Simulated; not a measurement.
# Yb2NiO2, PBE: a self-consistent calculation at fixed positions

Program: an electronic-structure code (development build), plane waves with its own PAW datasets. The cell is a known structure type with other elements put in, then strained and with its atoms displaced. It was generated, and needn't be a real material.

## Input

Lengths are in Å, energies in eV and positions fractional. Keys for the starting density, mixing and convergence are left out.

```yaml
crystal:
  lattice:
    - [-0.063961, 3.61785, -0.00853]
    - [3.631654, -0.063961, -0.0728]
    - [1.902071, 1.790797, -6.088947]
  atoms:
    - { symbol: Yb, position: [0.66187, 0.658737, 0.677247] }
    - { symbol: Yb, position: [0.35535, 0.356129, 0.306146] }
    - { symbol: Ni, position: [0.035424, 0.039953, 0.005137] }
    - { symbol: O, position: [0.926737, 0.868553, 0.258624] }
    - { symbol: O, position: [0.138136, 0.122058, 0.726271] }
kpoints:
  mp_grid: { grid: [5, 5, 3], shift: [0.0, 0.5, 0.0] }
magnetization:
  spin_polarized: false
scf:
  occupations: { method: fermi_dirac }
  lower_state_search: "off"
hamiltonian:
  pseudopotentials: { kind: paw }
  xc: pbe
basis:
  ecutwfc: 420
```

## Result

- Free energy: -34567.4429 eV per cell, -6913.4886 eV per atom (its zero depends on the PAW datasets)
- Energy extrapolated to zero smearing: -34567.3828 eV per cell
- Valence electrons: 78
- k-points at the start of the run: 38
- Spin: not polarised

Electrons near each atom are the smooth valence density's integral over a sphere (radii in Å: Yb 1.40, Ni 1.38, O 0.95). The spheres may overlap, only waves up to 11 Å⁻¹ are summed, and the values aren't ionic charges.

| Atom | Electrons |
|---|---|
| Yb 1 | 22.07 |
| Yb 2 | 22.12 |
| Ni 3 | 19.51 |
| O 4 | 5.89 |
| O 5 | 5.71 |

Long-wave Fourier components of the smooth valence density, as its integral over the cell times exp(-iG·r), in electrons:

| h k l | d, Å | Re | Im |
|---|---|---|---|
| 0 0 1 | 6.045 | -1.28 | -1.45 |
| 0 1 1 | 3.513 | 1.56 | -3.71 |
| 1 0 1 | 3.470 | 0.23 | -4.42 |
| 1 0 0 | 3.459 | 1.27 | -3.67 |
| 0 1 0 | 3.437 | 0.10 | -2.48 |
| 0 0 2 | 3.022 | -17.7 | -4.09 |
| 0 1 2 | 2.751 | 36.3 | -3.17 |
| 1 0 2 | 2.699 | 35.4 | -1.31 |
| 1 0 -1 | 2.684 | 37.0 | -4.21 |
| 0 1 -1 | 2.644 | 35.6 | -5.63 |
| 1 -1 0 | 2.608 | 50.5 | -1.71 |
| 1 1 1 | 2.517 | 47.5 | -8.36 |
| 1 -1 -1 | 2.416 | 0.61 | 1.36 |
| 1 -1 1 | 2.373 | -0.63 | -0.21 |

This state isn't known to be the ground state.
